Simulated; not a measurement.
# Mo4Te8, r2SCAN: a self-consistent calculation at fixed positions

Program: an electronic-structure code (development build), plane waves with its own PAW datasets. The cell is a known structure type with other elements put in, at an estimated volume. It was generated, and needn't be a real material.

## Input

Lengths are in Å, energies in eV and positions fractional. Keys for the starting density, mixing and convergence are left out.

```yaml
crystal:
  lattice:
    - [3.684459, 0.0, 6.56794]
    - [0.0, 6.614592, 0.0]
    - [-7.628228, 0.0, 0.0]
  atoms:
    - { symbol: Mo, position: [0.017, 0.0, 0.785] }
    - { symbol: Mo, position: [0.483, 0.5, 0.715] }
    - { symbol: Mo, position: [0.983, 0.0, 0.215] }
    - { symbol: Mo, position: [0.517, 0.5, 0.285] }
    - { symbol: Te, position: [0.24, 0.21, 0.13] }
    - { symbol: Te, position: [0.26, 0.71, 0.37] }
    - { symbol: Te, position: [0.76, 0.79, 0.87] }
    - { symbol: Te, position: [0.74, 0.29, 0.63] }
    - { symbol: Te, position: [0.3, 0.7, 0.91] }
    - { symbol: Te, position: [0.2, 0.2, 0.59] }
    - { symbol: Te, position: [0.7, 0.3, 0.09] }
    - { symbol: Te, position: [0.8, 0.8, 0.41] }
kpoints:
  mp_grid: { grid: [3, 3, 3], shift: [0.5, 0.5, 0.0] }
magnetization:
  spin_polarized: false
scf:
  occupations: { method: fermi_dirac, width: 0.0117 }
  lower_state_search: "off"
hamiltonian:
  pseudopotentials: { kind: paw }
  xc: r2scan
basis:
  ecutwfc: 500
```

## Result

- Free energy: -75828.4972 eV per cell, -6319.0414 eV per atom (its zero depends on the PAW datasets)
- Energy extrapolated to zero smearing: -75828.4935 eV per cell
- Valence electrons: 184
- k-points at the start of the run: 10
- Spin: not polarised

Electrons near each atom are the smooth valence density's integral over a sphere (radii in Å: Mo 1.40, Te 1.40). The spheres may overlap, only waves up to 11 Å⁻¹ are summed, and the values aren't ionic charges.

| Atom | Electrons |
|---|---|
| Mo 1 | 12.58 |
| Mo 2 | 12.58 |
| Mo 3 | 12.58 |
| Mo 4 | 12.58 |
| Te 5 | 14.18 |
| Te 6 | 14.18 |
| Te 7 | 14.18 |
| Te 8 | 14.18 |
| Te 9 | 14.14 |
| Te 10 | 14.14 |
| Te 11 | 14.14 |
| Te 12 | 14.14 |

Long-wave Fourier components of the smooth valence density, as its integral over the cell times exp(-iG·r), in electrons:

| h k l | d, Å | Re | Im |
|---|---|---|---|
| 1 0 -1 | 6.540 | 5.40 | 0.00 |
| 0 1 1 | 4.691 | 4.85 | 0.00 |
| 0 1 -1 | 4.691 | 4.85 | 0.00 |
| 1 1 0 | 4.661 | 47.9 | 0.00 |
| 1 -1 0 | 4.661 | 47.9 | 0.00 |
| 1 1 -1 | 4.651 | -0.51 | 0.00 |
| 1 -1 -1 | 4.651 | 0.51 | 0.00 |
| 1 0 1 | 3.830 | -7.32 | 0.00 |
| 0 0 2 | 3.326 | -15.9 | 0.00 |
| 1 1 1 | 3.314 | 8.73 | 0.00 |
| 1 -1 1 | 3.314 | -8.73 | 0.00 |
| 0 2 0 | 3.307 | -34.6 | 0.00 |
| 1 1 -2 | 3.304 | -9.42 | 0.00 |
| 1 -1 -2 | 3.304 | -9.42 | 0.00 |

This state isn't known to be the ground state.
